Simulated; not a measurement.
# EuZn, r2SCAN: a self-consistent calculation at fixed positions

Program: an electronic-structure code (development build), plane waves with its own PAW datasets. The cell is strained, with displaced atoms. It was generated, and needn't be a real material.

## Input

Lengths are in Å, energies in eV and positions fractional. Keys for the starting density, mixing and convergence are left out.

```yaml
crystal:
  lattice:
    - [3.708121, -0.041695, 0.033433]
    - [-0.041695, 3.853311, 0.192942]
    - [0.033433, 0.192942, 3.981243]
  atoms:
    - { symbol: Eu, position: [0.048636, 0.994333, 0.042793] }
    - { symbol: Zn, position: [0.507378, 0.541553, 0.468027] }
kpoints:
  mp_grid: { grid: [5, 5, 5], shift: [0.5, 0.5, 0.5] }
magnetization:
  spin_polarized: false
scf:
  occupations: { method: cold, width: 0.1688 }
  lower_state_search: standard
hamiltonian:
  pseudopotentials: { kind: paw }
  xc: r2scan
basis:
  ecutwfc: 500
```

## Result

- Free energy: -12098.6523 eV per cell, -6049.3262 eV per atom (its zero depends on the PAW datasets)
- Energy extrapolated to zero smearing: -12098.6428 eV per cell
- Valence electrons: 29
- k-points at the start of the run: 63
- Spin: not polarised

Electrons near each atom are the smooth valence density's integral over a sphere (radii in Å: Eu 1.40, Zn 1.40). The spheres may overlap, only waves up to 11 Å⁻¹ are summed, and the values aren't ionic charges.

| Atom | Electrons |
|---|---|
| Eu 1 | 14.66 |
| Zn 2 | 11.13 |

Long-wave Fourier components of the smooth valence density, as its integral over the cell times exp(-iG·r), in electrons:

| h k l | d, Å | Re | Im |
|---|---|---|---|
| 0 0 1 | 3.966 | 1.85 | -5.10 |
| 0 1 0 | 3.839 | 2.28 | 2.91 |
| 1 0 0 | 3.707 | 1.33 | -2.96 |
| 0 1 1 | 2.905 | 17.3 | -2.64 |
| 1 0 1 | 2.734 | 15.3 | -3.52 |
| 1 -1 0 | 2.698 | 15.9 | -1.19 |
| 1 0 -1 | 2.683 | 16.3 | -2.27 |
| 1 1 0 | 2.636 | 15.6 | -4.64 |
| 0 1 -1 | 2.632 | 15.0 | -0.94 |
| 1 -1 -1 | 2.291 | 0.28 | -0.63 |
| 1 1 1 | 2.283 | -0.70 | -3.00 |
| 1 -1 1 | 2.175 | -0.56 | -6.65 |
| 1 1 -1 | 2.117 | 0.79 | 3.22 |
| 0 0 2 | 1.983 | 10.8 | -0.50 |

A later search on this cell and these settings reached a state 3.7 meV per atom lower, so the state above isn't the ground state.
